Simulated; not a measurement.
# HF, a composed functional: a self-consistent calculation at fixed positions

Program: an electronic-structure code (development build), plane waves with its own PAW datasets. The cell is a known structure type with other elements put in, at an estimated volume. It was generated, and needn't be a real material.

## Input

Lengths are in Å, energies in eV and positions fractional. Keys for the starting density, mixing and convergence are left out.

```yaml
crystal:
  lattice:
    - [-2.170128, 2.203334, 0.0]
    - [2.170128, 0.0, 2.368584]
    - [2.170128, 2.203334, 0.0]
  atoms:
    - { symbol: H, position: [0.0, 0.0, 0.0] }
    - { symbol: F, position: [0.5, 0.0, 0.5] }
kpoints:
  mp_grid: { grid: [4, 5, 4], shift: [0, 0, 0] }
magnetization:
  spin_polarized: false
scf:
  occupations: { method: gaussian, width: 0.0132 }
hamiltonian:
  pseudopotentials: { kind: paw }
  xc: { preset: r2scan0, exx: 0.393 }
basis:
  ecutwfc: 500
```

## Result

The hybrid ran on the mesh above. Its free energy and density were then corrected to a 7×7×7 mesh, by adding the change that an r2SCAN run showed between the two meshes.

- Free energy: -820.5298 eV per cell, -410.2649 eV per atom (its zero depends on the PAW datasets)
- Valence electrons: 8
- k-points at the start of the run: 27
- Spin: not polarised

Electrons near each atom are the smooth valence density's integral over a sphere (radii in Å: H 0.66, F 0.96). The spheres may overlap, only waves up to 11 Å⁻¹ are summed, and the values aren't ionic charges.

| Atom | Electrons |
|---|---|
| H 1 | 0.13 |
| F 2 | 6.61 |

Long-wave Fourier components of the smooth valence density, as its integral over the cell times exp(-iG·r), in electrons:

| h k l | d, Å | Re | Im |
|---|---|---|---|
| 0 0 1 | 2.589 | -4.87 | 0.00 |
| 0 1 1 | 2.589 | -4.87 | 0.00 |
| 1 0 0 | 2.589 | -4.87 | 0.00 |
| 1 -1 0 | 2.589 | -4.87 | 0.00 |
| 0 1 0 | 2.369 | 4.78 | 0.00 |
| 1 0 1 | 2.203 | 4.46 | 0.00 |
| 1 -1 -1 | 2.170 | 4.39 | 0.00 |
| 1 1 1 | 1.613 | 2.99 | 0.00 |
| 1 -1 1 | 1.613 | 2.99 | 0.00 |
| 1 0 -1 | 1.600 | 2.95 | 0.00 |
| 1 -2 -1 | 1.600 | 2.95 | 0.00 |
| 0 1 2 | 1.546 | 2.79 | 0.00 |
| 2 -1 0 | 1.546 | 2.79 | 0.00 |
| 0 1 -1 | 1.406 | -2.27 | 0.00 |

This state isn't known to be the ground state.
